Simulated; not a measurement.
# SeCs2P6, a composed functional: a self-consistent calculation at fixed positions

Program: an electronic-structure code (development build), plane waves with its own PAW datasets. The cell is a known structure type with other elements put in, at an estimated volume. It was generated, and needn't be a real material.

## Input

Lengths are in Å, energies in eV and positions fractional. Keys for the starting density, mixing and convergence are left out.

```yaml
crystal:
  lattice:
    - [0.0, 4.724608, 4.724608]
    - [4.724608, 0.0, 4.724608]
    - [4.724608, 4.724608, 0.0]
  atoms:
    - { symbol: Se, position: [0.0, 0.0, 0.0] }
    - { symbol: Cs, position: [0.25, 0.25, 0.25] }
    - { symbol: Cs, position: [0.75, 0.75, 0.75] }
    - { symbol: P, position: [0.76, 0.24, 0.24] }
    - { symbol: P, position: [0.24, 0.76, 0.24] }
    - { symbol: P, position: [0.24, 0.76, 0.76] }
    - { symbol: P, position: [0.76, 0.24, 0.76] }
    - { symbol: P, position: [0.24, 0.24, 0.76] }
    - { symbol: P, position: [0.76, 0.76, 0.24] }
kpoints:
  mp_grid: { grid: [4, 4, 4], shift: [0.0, 0.0, 0.0] }
magnetization:
  spin_polarized: false
scf:
  occupations: { method: cold, width: 0.0389 }
  lower_state_search: "off"
hamiltonian:
  pseudopotentials: { kind: paw }
  xc: { exchange: r2scan, correlation: pbe }
basis:
  ecutwfc: 500
```

## Result

- Free energy: -21392.8776 eV per cell, -2376.9864 eV per atom (its zero depends on the PAW datasets)
- Energy extrapolated to zero smearing: -21392.8761 eV per cell
- Valence electrons: 64
- k-points at the start of the run: 8
- Spin: not polarised

Electrons near each atom are the smooth valence density's integral over a sphere (radii in Å: Se 1.40, Cs 1.40, P 1.39). The spheres may overlap, only waves up to 11 Å⁻¹ are summed, and the values aren't ionic charges.

| Atom | Electrons |
|---|---|
| Se 1 | 15.93 |
| Cs 2 | 6.79 |
| Cs 3 | 6.79 |
| P 4 | 4.24 |
| P 5 | 4.24 |
| P 6 | 4.24 |
| P 7 | 4.24 |
| P 8 | 4.24 |
| P 9 | 4.24 |

Long-wave Fourier components of the smooth valence density, as its integral over the cell times exp(-iG·r), in electrons:

| h k l | d, Å | Re | Im |
|---|---|---|---|
| 0 0 1 | 5.455 | 15.2 | 0.00 |
| 0 1 0 | 5.455 | 15.2 | 0.00 |
| 1 0 0 | 5.455 | 15.2 | 0.00 |
| 1 1 1 | 5.455 | 15.2 | 0.00 |
| 0 1 1 | 4.725 | 8.65 | 0.00 |
| 1 0 1 | 4.725 | 8.65 | 0.00 |
| 1 1 0 | 4.725 | 8.65 | 0.00 |
| 0 1 -1 | 3.341 | 14.5 | 0.00 |
| 1 0 -1 | 3.341 | 14.5 | 0.00 |
| 1 1 2 | 3.341 | 14.5 | 0.00 |
| 1 2 1 | 3.341 | 14.5 | 0.00 |
| 1 -1 0 | 3.341 | 14.5 | 0.00 |
| 2 1 1 | 3.341 | 14.5 | 0.00 |
| 0 1 2 | 2.849 | 10.2 | 0.00 |

This state isn't known to be the ground state.
